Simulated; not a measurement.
# O16Ta2Rb6, r2SCAN: a self-consistent calculation at fixed positions

Program: an electronic-structure code (development build), plane waves with its own PAW datasets. The cell is a slab in vacuum. It was generated, and needn't be a real material.

## Input

Lengths are in Å, energies in eV and positions fractional. Keys for the starting density, mixing and convergence are left out.

```yaml
crystal:
  lattice:
    - [6.46011, 0.0, 0.0]
    - [-2.558498, 5.973621, 0.0]
    - [0.0, 0.0, 22.753446]
  atoms:
    - { symbol: O, position: [0.938095, 0.323571, 0.216256] }
    - { symbol: O, position: [0.497744, 0.749674, 0.45584] }
    - { symbol: O, position: [0.832071, 0.439784, 0.060726] }
    - { symbol: O, position: [0.383489, 0.861326, 0.296259] }
    - { symbol: O, position: [0.76389, 0.941101, 0.152395] }
    - { symbol: O, position: [0.367998, 0.373741, 0.390943] }
    - { symbol: O, position: [0.426928, 0.287693, 0.117881] }
    - { symbol: O, position: [0.000268, 0.715216, 0.361856] }
    - { symbol: Ta, position: [0.734058, 0.248688, 0.132561] }
    - { symbol: Ta, position: [0.309207, 0.658217, 0.368936] }
    - { symbol: Rb, position: [0.448389, 0.529578, 0.018523] }
    - { symbol: Rb, position: [0.026346, 0.962355, 0.254953] }
    - { symbol: O, position: [0.887494, 0.521563, 0.202053] }
    - { symbol: O, position: [0.461247, 0.95479, 0.439141] }
    - { symbol: O, position: [0.033304, 0.407207, 0.072233] }
    - { symbol: O, position: [0.580581, 0.813393, 0.308512] }
    - { symbol: O, position: [0.654286, 0.905675, 0.09771] }
    - { symbol: O, position: [0.213606, 0.32639, 0.34007] }
    - { symbol: O, position: [0.395525, 0.163957, 0.173405] }
    - { symbol: O, position: [0.968469, 0.580436, 0.409742] }
    - { symbol: Rb, position: [0.111628, 0.888237, 0.079718] }
    - { symbol: Rb, position: [0.660778, 0.323891, 0.315307] }
    - { symbol: Rb, position: [0.399966, 0.597532, 0.200143] }
    - { symbol: Rb, position: [0.94718, 0.018023, 0.434526] }
kpoints:
  mp_grid: { grid: [3, 3, 1], shift: [0.0, 0.0, 0.0] }
magnetization:
  spin_polarized: false
scf:
  occupations: { method: fermi_dirac, width: 0.0965 }
  lower_state_search: "off"
hamiltonian:
  pseudopotentials: { kind: paw }
  xc: r2scan
basis:
  ecutwfc: 500
```

## Result

- Free energy: -48642.3923 eV per cell, -2026.7663 eV per atom (its zero depends on the PAW datasets)
- Energy extrapolated to zero smearing: -48642.3073 eV per cell
- Valence electrons: 176
- k-points at the start of the run: 5
- Spin: not polarised

Electrons near each atom are the smooth valence density's integral over a sphere (radii in Å: O 0.95, Ta 1.40, Rb 1.40). The spheres may overlap, only waves up to 11 Å⁻¹ are summed, and the values aren't ionic charges.

| Atom | Electrons |
|---|---|
| O 1 | 5.65 |
| O 2 | 5.58 |
| O 3 | 5.81 |
| O 4 | 5.75 |
| O 5 | 5.79 |
| O 6 | 5.67 |
| O 7 | 5.72 |
| O 8 | 5.85 |
| Ta 9 | 11.13 |
| Ta 10 | 11.15 |
| Rb 11 | 7.46 |
| Rb 12 | 7.48 |
| O 13 | 5.63 |
| O 14 | 5.56 |
| O 15 | 5.72 |
| O 16 | 5.71 |
| O 17 | 5.76 |
| O 18 | 5.69 |
| O 19 | 5.65 |
| O 20 | 5.80 |
| Rb 21 | 7.48 |
| Rb 22 | 7.49 |
| Rb 23 | 7.50 |
| Rb 24 | 7.47 |

Long-wave Fourier components of the smooth valence density, as the integral over the cell of the density times exp(-iG·r), in electrons:

| h k l | d, Å | Re | Im |
|---|---|---|---|
| 0 0 1 | 22.753 | 4.53 | -119 |
| 0 0 2 | 11.377 | -9.66 | -0.83 |
| 0 0 3 | 7.585 | 3.24 | -48.1 |
| 0 1 0 | 5.974 | -10.2 | 4.10 |
| 1 0 0 | 5.938 | -7.90 | -0.23 |
| 0 1 1 | 5.778 | -7.21 | -16.3 |
| 0 1 -1 | 5.778 | -6.46 | -26.0 |
| 1 0 1 | 5.746 | 3.38 | 20.0 |
| 1 0 -1 | 5.746 | 2.21 | 13.4 |
| 0 0 4 | 5.688 | -32.1 | -0.47 |
| 1 -1 0 | 5.409 | -13.3 | 12.2 |
| 0 1 2 | 5.289 | -28.6 | 0.53 |
| 0 1 -2 | 5.289 | 23.0 | 11.1 |
| 1 0 2 | 5.264 | 23.1 | -4.97 |

This state isn't known to be the ground state.
